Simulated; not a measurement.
# Br4Tl2Ni2, PBE +U: a self-consistent calculation at fixed positions

Program: an electronic-structure code (development build), plane waves with its own PAW datasets. The cell is a known structure type with other elements put in, at an estimated volume. It was generated, and needn't be a real material.

## Input

Lengths are in Å, energies in eV and positions fractional. Keys for the starting density, mixing and convergence are left out.

```yaml
crystal:
  lattice:
    - [-3.776604, 3.776604, 3.46868]
    - [3.776604, -3.776604, 3.46868]
    - [3.776604, 3.776604, -3.46868]
  atoms:
    - { symbol: Br, position: [0.682, 0.182, 0.864] }
    - { symbol: Br, position: [0.182, 0.318, 0.5] }
    - { symbol: Br, position: [0.318, 0.818, 0.136] }
    - { symbol: Br, position: [0.818, 0.682, 0.5] }
    - { symbol: Tl, position: [0.25, 0.25, 0.0] }
    - { symbol: Tl, position: [0.75, 0.75, 0.0] }
    - { symbol: Ni, position: [0.25, 0.75, 0.5] }
    - { symbol: Ni, position: [0.75, 0.25, 0.5] }
kpoints:
  mp_grid: { grid: [4, 4, 4], shift: [0.5, 0.5, 0.5] }
magnetization:
  spin_polarized: false
scf:
  occupations: { method: gaussian, width: 0.03 }
  lower_state_search: "off"
hamiltonian:
  pseudopotentials: { kind: paw }
  xc: pbe
  hubbard:
    projectors: all-electron-ortho-atomic
    sites: [{ species: Ni, l: d, u_eff: 5.42 }]
basis:
  ecutwfc: 420
```

## Result

- Free energy: -45697.4807 eV per cell, -5712.1851 eV per atom (its zero depends on the PAW datasets)
- Energy extrapolated to zero smearing: -45697.4760 eV per cell
- Valence electrons: 90
- k-points at the start of the run: 11
- Spin: not polarised

Electrons near each atom are the smooth valence density's integral over a sphere (radii in Å: Br 1.40, Tl 1.40, Ni 1.38). The spheres may overlap, only waves up to 11 Å⁻¹ are summed, and the values aren't ionic charges.

| Atom | Electrons |
|---|---|
| Br 1 | 6.08 |
| Br 2 | 6.08 |
| Br 3 | 6.08 |
| Br 4 | 6.08 |
| Tl 5 | 11.14 |
| Tl 6 | 11.14 |
| Ni 7 | 17.21 |
| Ni 8 | 17.21 |

Eigenvalues of the Hubbard occupation matrices (for one spin):

- Ni 7 3d: 0.80 0.80 0.98 0.98 0.98
- Ni 8 3d: 0.80 0.80 0.98 0.98 0.98

Long-wave Fourier components of the smooth valence density, as its integral over the cell times exp(-iG·r), in electrons:

| h k l | d, Å | Re | Im |
|---|---|---|---|
| 0 0 1 | 5.341 | -15.7 | 0.00 |
| 1 -1 0 | 5.341 | -15.7 | 0.00 |
| 1 -1 1 | 3.777 | 36.3 | 0.00 |
| 1 -1 -1 | 3.777 | 36.3 | 0.00 |
| 1 1 -1 | 3.469 | -30.5 | 0.00 |
| 0 1 1 | 3.037 | 7.99 | 0.00 |
| 0 1 -2 | 3.037 | -7.99 | 0.00 |
| 1 0 1 | 3.037 | -7.99 | 0.00 |
| 1 0 -2 | 3.037 | 7.99 | 0.00 |
| 1 -2 0 | 3.037 | -7.99 | 0.00 |
| 1 -2 1 | 3.037 | 7.99 | 0.00 |
| 2 -1 0 | 3.037 | 7.99 | 0.00 |
| 2 -1 -1 | 3.037 | -7.99 | 0.00 |
| 0 2 -1 | 2.909 | 11.8 | 0.00 |

A later search on this cell and these settings reached a state 39 meV per atom lower, so the state above isn't the ground state.
